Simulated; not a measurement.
# Ir2La2In4, PBE with spin-orbit coupling: a self-consistent calculation at fixed positions

Program: an electronic-structure code (development build), plane waves with its own PAW datasets. The cell is a known structure type with other elements put in, at an estimated volume. It was generated, and needn't be a real material.

## Input

Lengths are in Å, energies in eV and positions fractional. Keys for the starting density, mixing and convergence are left out.

```yaml
crystal:
  lattice:
    - [4.648562, 0.0, 0.0]
    - [2.324281, -5.383848, 0.0]
    - [0.0, 0.0, -7.481158]
  atoms:
    - { symbol: Ir, position: [0.70764, 0.58472, 0.75] }
    - { symbol: Ir, position: [0.29236, 0.41528, 0.25] }
    - { symbol: La, position: [0.42454, 0.15092, 0.75] }
    - { symbol: La, position: [0.57546, 0.84908, 0.25] }
    - { symbol: In, position: [0.13949, 0.72102, 0.94872] }
    - { symbol: In, position: [0.86051, 0.27898, 0.44872] }
    - { symbol: In, position: [0.86051, 0.27898, 0.05128] }
    - { symbol: In, position: [0.13949, 0.72102, 0.55128] }
kpoints:
  mp_grid: { grid: [4, 4, 3], shift: [0.0, 0.0, 0.0] }
magnetization:
  noncollinear: true
  spin_orbit: true
scf:
  occupations: { method: fermi_dirac, width: 0.0964 }
hamiltonian:
  pseudopotentials: { kind: paw_fr }
  xc: pbe
basis:
  ecutwfc: 420
```

## Result

- Free energy: -58848.5343 eV per cell, -7356.0668 eV per atom (its zero depends on the PAW datasets)
- Energy extrapolated to zero smearing: -58848.4483 eV per cell
- Valence electrons: 108
- k-points at the start of the run: 48 (the crystal's symmetry wasn't imposed)
- Spin: spinor wavefunctions, with every site's spin moment under 0.01 μB

Electrons near each atom are the smooth valence density's integral over a sphere (radii in Å: Ir 1.40, La 1.40, In 1.40). The spheres may overlap, only waves up to 11 Å⁻¹ are summed, and the values aren't ionic charges.

| Atom | Electrons |
|---|---|
| Ir 1 | 15.91 |
| Ir 2 | 15.91 |
| La 3 | 8.23 |
| La 4 | 8.23 |
| In 5 | 11.59 |
| In 6 | 11.59 |
| In 7 | 11.59 |
| In 8 | 11.59 |

Long-wave Fourier components of the smooth valence density, as its integral over the cell times exp(-iG·r), in electrons:

| h k l | d, Å | Re | Im |
|---|---|---|---|
| 0 1 0 | 5.384 | -23.6 | 0.00 |
| 0 1 1 | 4.370 | -15.0 | 0.00 |
| 0 1 -1 | 4.370 | 15.0 | 0.00 |
| 1 0 0 | 4.268 | 6.63 | 0.00 |
| 1 1 0 | 4.268 | 6.63 | 0.00 |
| 0 0 2 | 3.741 | -6.41 | 0.00 |
| 1 0 1 | 3.707 | -9.41 | 0.00 |
| 1 0 -1 | 3.707 | 9.41 | 0.00 |
| 1 1 1 | 3.707 | 9.41 | 0.00 |
| 1 1 -1 | 3.707 | -9.41 | 0.00 |
| 0 1 2 | 3.072 | 8.32 | 0.00 |
| 0 1 -2 | 3.072 | 8.32 | 0.00 |
| 1 2 0 | 2.841 | -12.6 | 0.00 |
| 1 -1 0 | 2.841 | -12.6 | 0.00 |

This state isn't known to be the ground state.
